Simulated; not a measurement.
# GaV4Se8, r2SCAN: a self-consistent calculation at fixed positions

Program: an electronic-structure code (development build), plane waves with its own PAW datasets. The cell is strained, with displaced atoms. It was generated, and needn't be a real material.

## Input

Lengths are in Å, energies in eV and positions fractional. Keys for the starting density, mixing and convergence are left out.

```yaml
crystal:
  lattice:
    - [-0.00286, 5.088328, 5.109358]
    - [5.14731, -0.024113, 5.130612]
    - [5.092871, 5.055143, 0.030325]
  atoms:
    - { symbol: Ga, position: [0.992796, 0.006539, 0.006149], spin: 0.0 }
    - { symbol: V, position: [0.618721, 0.603531, 0.597064], spin: 2.0 }
    - { symbol: V, position: [0.179567, 0.603216, 0.613795], spin: 2.0 }
    - { symbol: V, position: [0.586258, 0.585761, 0.196851], spin: 2.0 }
    - { symbol: V, position: [0.617223, 0.202259, 0.600219], spin: 2.0 }
    - { symbol: Se, position: [0.369991, 0.366031, 0.352923], spin: 0.0 }
    - { symbol: Se, position: [0.899798, 0.380127, 0.364321], spin: 0.0 }
    - { symbol: Se, position: [0.364624, 0.35524, 0.912696], spin: 0.0 }
    - { symbol: Se, position: [0.348254, 0.889397, 0.37718], spin: 0.0 }
    - { symbol: Se, position: [0.874136, 0.855872, 0.872055], spin: 0.0 }
    - { symbol: Se, position: [0.405662, 0.897948, 0.839799], spin: 0.0 }
    - { symbol: Se, position: [0.871752, 0.857031, 0.40203], spin: 0.0 }
    - { symbol: Se, position: [0.849093, 0.411688, 0.867872], spin: 0.0 }
kpoints:
  mp_grid: { grid: [3, 3, 3], shift: [0.5, 0.5, 0.0] }
magnetization:
  spin_polarized: true
scf:
  occupations: { method: fermi_dirac }
hamiltonian:
  pseudopotentials: { kind: paw }
  xc: r2scan
basis:
  ecutwfc: 500
```

## Result

- Free energy: -59294.6261 eV per cell, -4561.1251 eV per atom (its zero depends on the PAW datasets)
- Energy extrapolated to zero smearing: -59294.5423 eV per cell
- Valence electrons: 193
- k-points at the start of the run: 14
- Spin: collinear
- Total spin moment of the cell: about 5.9 μB

Electrons near each atom are the smooth valence density's integral over a sphere (radii in Å: Ga 1.40, V 1.40, Se 1.40). The spheres may overlap, only waves up to 11 Å⁻¹ are summed, and the values aren't ionic charges. The spin moments are the program's own, from other spheres that don't overlap.

| Atom | Electrons | Spin moment, μB |
|---|---|---|
| Ga 1 | 12.25 | 0.01 |
| V 2 | 12.19 | 1.55 |
| V 3 | 12.19 | 1.50 |
| V 4 | 12.23 | 1.32 |
| V 5 | 12.16 | 1.45 |
| Se 6 | 15.16 | -0.12 |
| Se 7 | 15.21 | -0.12 |
| Se 8 | 15.09 | -0.14 |
| Se 9 | 15.14 | -0.14 |
| Se 10 | 15.10 | -0.08 |
| Se 11 | 15.08 | -0.08 |
| Se 12 | 15.16 | -0.07 |
| Se 13 | 15.16 | -0.07 |

Long-wave Fourier components of the smooth valence density, as its integral over the cell times exp(-iG·r), in electrons:

| h k l | d, Å | Re | Im |
|---|---|---|---|
| 0 1 0 | 5.931 | -13.6 | 9.12 |
| 1 0 0 | 5.899 | -9.56 | 11.1 |
| 1 1 1 | 5.894 | -10.4 | -10.5 |
| 0 0 1 | 5.847 | -12.2 | 9.40 |
| 0 1 1 | 5.121 | 10.0 | -0.96 |
| 1 1 0 | 5.105 | 10.6 | 0.79 |
| 1 0 1 | 5.083 | 8.00 | -0.33 |
| 1 2 1 | 3.634 | 13.8 | -2.25 |
| 1 -1 0 | 3.628 | 13.4 | -9.76 |
| 2 1 1 | 3.605 | 12.0 | 7.91 |
| 0 1 -1 | 3.599 | 14.6 | -8.92 |
| 1 0 -1 | 3.597 | 14.3 | 0.13 |
| 1 1 2 | 3.588 | 13.3 | -2.35 |
| 0 2 1 | 3.103 | 21.3 | 10.1 |

This state isn't known to be the ground state.
